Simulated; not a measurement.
# Pb2Co6, a composed functional: a self-consistent calculation at fixed positions

Program: an electronic-structure code (development build), plane waves with its own PAW datasets. The cell is a known structure type with other elements put in, at an estimated volume. It was generated, and needn't be a real material.

## Input

Lengths are in Å, energies in eV and positions fractional. Keys for the starting density, mixing and convergence are left out.

```yaml
crystal:
  lattice:
    - [4.9182159, 0.0, 0.0]
    - [0.0, 4.9182159, 0.0]
    - [0.0, 0.0, 4.9182159]
  atoms:
    - { symbol: Pb, position: [0.0, 0.0, 0.0] }
    - { symbol: Pb, position: [0.5, 0.5, 0.5] }
    - { symbol: Co, position: [0.25, 0.0, 0.5] }
    - { symbol: Co, position: [0.5, 0.75, 0.0] }
    - { symbol: Co, position: [0.75, 0.0, 0.5] }
    - { symbol: Co, position: [0.5, 0.25, 0.0] }
    - { symbol: Co, position: [0.0, 0.5, 0.75] }
    - { symbol: Co, position: [0.0, 0.5, 0.25] }
kpoints:
  mp_grid: { grid: [4, 4, 4], shift: [0.5, 0.5, 0.5] }
magnetization:
  spin_polarized: false
scf:
  occupations: { method: fermi_dirac }
  lower_state_search: "off"
hamiltonian:
  pseudopotentials: { kind: paw }
  xc: { exchange: rpw86, correlation: none }
basis:
  ecutwfc: 420
```

## Result

- Free energy: -54405.8684 eV per cell, -6800.7335 eV per atom (its zero depends on the PAW datasets)
- Energy extrapolated to zero smearing: -54405.4732 eV per cell
- Valence electrons: 130
- k-points at the start of the run: 4
- Spin: not polarised

Electrons near each atom are the smooth valence density's integral over a sphere (radii in Å: Pb 1.40, Co 1.39). The spheres may overlap, only waves up to 11 Å⁻¹ are summed, and the values aren't ionic charges.

| Atom | Electrons |
|---|---|
| Pb 1 | 12.24 |
| Pb 2 | 12.24 |
| Co 3 | 16.52 |
| Co 4 | 16.52 |
| Co 5 | 16.52 |
| Co 6 | 16.52 |
| Co 7 | 16.52 |
| Co 8 | 16.52 |

Long-wave Fourier components of the smooth valence density, as its integral over the cell times exp(-iG·r), in electrons:

| h k l | d, Å | Re | Im |
|---|---|---|---|
| 0 1 1 | 3.478 | -9.88 | 0.00 |
| 0 1 -1 | 3.478 | -9.88 | 0.00 |
| 1 0 1 | 3.478 | -9.88 | 0.00 |
| 1 0 -1 | 3.478 | -9.88 | 0.00 |
| 1 1 0 | 3.478 | -9.88 | 0.00 |
| 1 -1 0 | 3.478 | -9.88 | 0.00 |
| 0 0 2 | 2.459 | 34.3 | 0.00 |
| 0 2 0 | 2.459 | 34.3 | 0.00 |
| 2 0 0 | 2.459 | 34.3 | 0.00 |
| 0 1 2 | 2.200 | 41.4 | 0.00 |
| 0 1 -2 | 2.200 | 41.4 | 0.00 |
| 0 2 1 | 2.200 | -41.4 | 0.00 |
| 0 2 -1 | 2.200 | -41.4 | 0.00 |
| 1 0 2 | 2.200 | -41.4 | 0.00 |

This state isn't known to be the ground state.
